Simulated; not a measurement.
# Ca2F4BePd, r2SCAN: a self-consistent calculation at fixed positions

Program: an electronic-structure code (development build), plane waves with its own PAW datasets. The cell is a stack of two films. It was generated, and needn't be a real material.

## Input

Lengths are in Å, energies in eV and positions fractional. Keys for the starting density, mixing and convergence are left out.

```yaml
crystal:
  lattice:
    - [3.520897, 0.048329, 0.003706]
    - [-1.0632, -3.180034, -0.018126]
    - [0.011779, 0.058753, 10.788304]
  atoms:
    - { symbol: Ca, position: [0.29159, 0.499022, 0.192715] }
    - { symbol: Ca, position: [0.057352, 0.906233, 0.564023] }
    - { symbol: F, position: [0.012602, 0.881658, 0.274872] }
    - { symbol: F, position: [0.700331, 0.213697, 0.655017] }
    - { symbol: F, position: [0.681783, 0.237669, 0.087025] }
    - { symbol: F, position: [0.353624, 0.575023, 0.466938] }
    - { symbol: Be, position: [0.895702, 0.67255, 0.842986] }
    - { symbol: Pd, position: [0.361157, 0.168243, 0.948943] }
kpoints:
  mp_grid: { grid: [5, 6, 2], shift: [0.5, 0.5, 0.5] }
magnetization:
  spin_polarized: false
scf:
  occupations: { method: methfessel_paxton, width: 0.0164 }
  lower_state_search: "off"
hamiltonian:
  pseudopotentials: { kind: paw }
  xc: r2scan
basis:
  ecutwfc: 500
```

## Result

- Free energy: -13969.6386 eV per cell, -1746.2048 eV per atom (its zero depends on the PAW datasets)
- Energy extrapolated to zero smearing: -13969.6386 eV per cell
- Valence electrons: 68
- k-points at the start of the run: 30
- Spin: not polarised

Electrons near each atom are the smooth valence density's integral over a sphere (radii in Å: Ca 1.40, F 0.96, Be 1.31, Pd 1.40). The spheres may overlap, only waves up to 11 Å⁻¹ are summed, and the values aren't ionic charges.

| Atom | Electrons |
|---|---|
| Ca 1 | 8.73 |
| Ca 2 | 8.68 |
| F 3 | 6.78 |
| F 4 | 6.75 |
| F 5 | 6.87 |
| F 6 | 6.77 |
| Be 7 | 1.52 |
| Pd 8 | 17.63 |

Long-wave Fourier components of the smooth valence density, as its integral over the cell times exp(-iG·r), in electrons:

| h k l | d, Å | Re | Im |
|---|---|---|---|
| 0 0 1 | 10.788 | 6.41 | -4.16 |
| 0 0 2 | 5.394 | 11.9 | -7.44 |
| 0 0 3 | 3.596 | 1.95 | 17.4 |
| 1 0 0 | 3.324 | -5.32 | -11.9 |
| 1 0 -1 | 3.178 | -6.33 | 0.71 |
| 1 0 1 | 3.175 | -16.2 | -6.69 |
| 0 1 0 | 3.165 | 5.62 | -11.6 |
| 0 1 -1 | 3.046 | -4.69 | -23.9 |
| 0 1 1 | 3.028 | 10.4 | -10.3 |
| 1 0 -2 | 2.832 | -20.9 | -4.57 |
| 1 0 2 | 2.828 | 1.40 | -10.3 |
| 1 -1 0 | 2.800 | 2.78 | -10.6 |
| 0 1 -2 | 2.743 | 6.98 | -8.45 |
| 0 1 2 | 2.717 | -1.29 | -5.90 |

This state isn't known to be the ground state.
